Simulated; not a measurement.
# CuNi3, PBE: a self-consistent calculation at fixed positions

Program: an electronic-structure code (development build), plane waves with its own PAW datasets. The cell is a known structure type with other elements put in, at an estimated volume. It was generated, and needn't be a real material.

## Input

Lengths are in Å, energies in eV and positions fractional. Keys for the starting density, mixing and convergence are left out.

```yaml
crystal:
  lattice:
    - [0.0, 3.55362389, 0.0]
    - [3.55362389, 0.0, 0.0]
    - [1.77681144, 1.77681144, -3.65463114]
  atoms:
    - { symbol: Cu, position: [0.0, 0.0, 0.0], spin: 1, spin_axis: [1.0, 0.0, 0.0] }
    - { symbol: Ni, position: [0.75, 0.25, 0.5], spin: 2, spin_axis: [1.0, 0.0, 0.0] }
    - { symbol: Ni, position: [0.25, 0.75, 0.5], spin: 2, spin_axis: [1.0, 0.0, 0.0] }
    - { symbol: Ni, position: [0.5, 0.5, 0.0], spin: 2, spin_axis: [1.0, 0.0, 0.0] }
kpoints:
  mp_grid: { grid: [6, 6, 5], shift: [0.0, 0.0, 0.5] }
magnetization:
  noncollinear: true
  spin_orbit: false
  spin_spiral: { q: [0.0, 0.0, 0.0] }
scf:
  occupations: { method: fermi_dirac }
hamiltonian:
  pseudopotentials: { kind: paw }
  xc: pbe
basis:
  ecutwfc: 420
```

## Result

- Free energy: -24144.2610 eV per cell, -6036.0652 eV per atom (its zero depends on the PAW datasets)
- Energy extrapolated to zero smearing: -24144.1701 eV per cell
- Valence electrons: 73
- k-points at the start of the run: 55
- Spin: spinor wavefunctions

Electrons near each atom are the smooth valence density's integral over a sphere (radii in Å: Cu 1.40, Ni 1.38). The spheres may overlap, only waves up to 11 Å⁻¹ are summed, and the values aren't ionic charges. The spin moments are the program's own, under a smooth weight round each atom that overlaps its neighbours', so an atom can show some of a neighbour's spin and they needn't add up to the total. Each is in the spiral's frame at its atom.

| Atom | Electrons | Spin moment (x, y, z), μB |
|---|---|---|
| Cu 1 | 18.89 | 0.03, 0.00, 0.00 |
| Ni 2 | 17.81 | 0.53, 0.00, 0.00 |
| Ni 3 | 17.81 | 0.53, 0.00, 0.00 |
| Ni 4 | 17.80 | 0.56, 0.00, 0.00 |

Long-wave Fourier components of the smooth valence density, as its integral over the cell times exp(-iG·r), in electrons:

| h k l | d, Å | Re | Im |
|---|---|---|---|
| 0 0 1 | 3.655 | 0.97 | 0.00 |
| 0 1 0 | 3.196 | 0.96 | 0.00 |
| 0 1 1 | 3.196 | 0.96 | 0.00 |
| 1 0 0 | 3.196 | 0.96 | 0.00 |
| 1 0 1 | 3.196 | 0.96 | 0.00 |
| 1 1 1 | 2.513 | 0.94 | 0.00 |
| 1 -1 0 | 2.513 | 0.94 | 0.00 |
| 1 1 0 | 2.071 | 43.8 | 0.00 |
| 1 1 2 | 2.071 | 43.8 | 0.00 |
| 1 -1 1 | 2.071 | 43.8 | 0.00 |
| 1 -1 -1 | 2.071 | 43.8 | 0.00 |
| 0 1 -1 | 2.010 | 0.90 | 0.00 |
| 1 0 -1 | 2.010 | 0.90 | 0.00 |
| 0 1 2 | 2.010 | 0.90 | 0.00 |

This state isn't known to be the ground state.
